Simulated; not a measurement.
# NaBr, PBE: a self-consistent calculation at fixed positions

Program: an electronic-structure code (development build), plane waves with its own PAW datasets. The cell is a known structure type with other elements put in, then strained and with its atoms displaced. It was generated, and needn't be a real material.

## Input

Lengths are in Å, energies in eV and positions fractional. Keys for the starting density, mixing and convergence are left out.

```yaml
crystal:
  lattice:
    - [0.036639, 3.037177, 3.059906]
    - [3.046599, 0.012422, 3.084124]
    - [3.035483, 3.050279, 0.023537]
  atoms:
    - { symbol: Na, position: [0.919068, 0.071275, 0.947156] }
    - { symbol: Br, position: [0.45341, 0.523314, 0.607925] }
kpoints:
  mp_grid: { grid: [5, 5, 5], shift: [0.0, 0.5, 0.5] }
magnetization:
  spin_polarized: false
scf:
  occupations: { method: fermi_dirac }
  lower_state_search: "off"
hamiltonian:
  pseudopotentials: { kind: paw }
  xc: pbe
basis:
  ecutwfc: 420
```

## Result

- Free energy: -4272.4461 eV per cell, -2136.2231 eV per atom (its zero depends on the PAW datasets)
- Energy extrapolated to zero smearing: -4272.4461 eV per cell
- Valence electrons: 16
- k-points at the start of the run: 63
- Spin: not polarised

Electrons near each atom are the smooth valence density's integral over a sphere (radii in Å: Na 1.40, Br 1.40). The spheres may overlap, only waves up to 11 Å⁻¹ are summed, and the values aren't ionic charges.

| Atom | Electrons |
|---|---|
| Na 1 | 8.33 |
| Br 2 | 6.15 |

Long-wave Fourier components of the smooth valence density, as the integral over the cell of the density times exp(-iG·r), in electrons:

| h k l | d, Å | Re | Im |
|---|---|---|---|
| 1 1 1 | 3.538 | 3.25 | 4.66 |
| 0 1 0 | 3.519 | 2.61 | -2.51 |
| 0 0 1 | 3.502 | 3.75 | 4.68 |
| 1 0 0 | 3.482 | 2.57 | 2.35 |
| 1 1 0 | 3.060 | 9.67 | 0.84 |
| 1 0 1 | 3.037 | 7.17 | 3.85 |
| 0 1 1 | 3.022 | 8.61 | -2.92 |
| 1 2 1 | 2.167 | 6.51 | -1.01 |
| 0 1 -1 | 2.156 | 4.93 | -3.40 |
| 2 1 1 | 2.155 | 4.53 | 4.15 |
| 1 1 2 | 2.151 | 4.57 | 2.73 |
| 1 0 -1 | 2.134 | 6.09 | 1.84 |
| 1 -1 0 | 2.134 | 4.14 | 4.98 |
| 2 2 1 | 1.851 | 4.12 | 2.39 |

This state isn't known to be the ground state.
